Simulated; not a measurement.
# CuMg2, PBE: a self-consistent calculation at fixed positions

Program: an electronic-structure code (development build), plane waves with its own PAW datasets. The cell is a known structure type with other elements put in, then strained and with its atoms displaced. It was generated, and needn't be a real material.

## Input

Lengths are in Å, energies in eV and positions fractional. Keys for the starting density, mixing and convergence are left out.

```yaml
crystal:
  lattice:
    - [-0.018362, 3.134783, 3.279019]
    - [3.028896, 0.034247, 3.226411]
    - [3.074129, 3.127408, -0.010987]
  atoms:
    - { symbol: Cu, position: [0.023665, 0.991327, 0.997671], spin: 1.0 }
    - { symbol: Mg, position: [0.251757, 0.269673, 0.197693] }
    - { symbol: Mg, position: [0.769524, 0.720006, 0.712437] }
kpoints:
  mp_grid: { grid: [5, 5, 5], shift: [0.0, 0.5, 0.5] }
magnetization:
  spin_polarized: true
scf:
  occupations: { method: fermi_dirac }
hamiltonian:
  pseudopotentials: { kind: paw }
  xc: pbe
basis:
  ecutwfc: 420
```

## Result

- Free energy: -10472.4994 eV per cell, -3490.8331 eV per atom (its zero depends on the PAW datasets)
- Energy extrapolated to zero smearing: -10472.4798 eV per cell
- Valence electrons: 39
- k-points at the start of the run: 63
- Spin: collinear, with every site's spin moment under 0.01 μB

Electrons near each atom are the smooth valence density's integral over a sphere (radii in Å: Cu 1.40, Mg 1.40). The spheres may overlap, only waves up to 11 Å⁻¹ are summed, and the values aren't ionic charges.

| Atom | Electrons |
|---|---|
| Cu 1 | 18.50 |
| Mg 2 | 8.98 |
| Mg 3 | 8.97 |

Long-wave Fourier components of the smooth valence density, as its integral over the cell times exp(-iG·r), in electrons:

| h k l | d, Å | Re | Im |
|---|---|---|---|
| 1 0 0 | 3.655 | 16.4 | -2.40 |
| 0 0 1 | 3.646 | 16.4 | 0.40 |
| 1 1 1 | 3.629 | 16.5 | -1.08 |
| 0 1 0 | 3.576 | 13.2 | 0.78 |
| 1 1 0 | 3.257 | 0.46 | -0.92 |
| 1 0 1 | 3.114 | 0.72 | -5.06 |
| 0 1 1 | 3.060 | 1.22 | -3.38 |
| 2 1 1 | 2.266 | 24.2 | -0.58 |
| 1 0 -1 | 2.253 | 23.8 | -6.22 |
| 0 1 -1 | 2.236 | 23.9 | -2.48 |
| 1 2 1 | 2.208 | 23.6 | 2.99 |
| 1 1 2 | 2.192 | 22.6 | 5.35 |
| 1 -1 0 | 2.173 | 23.6 | -3.60 |
| 2 1 0 | 1.961 | 11.3 | -2.73 |

This state isn't known to be the ground state.
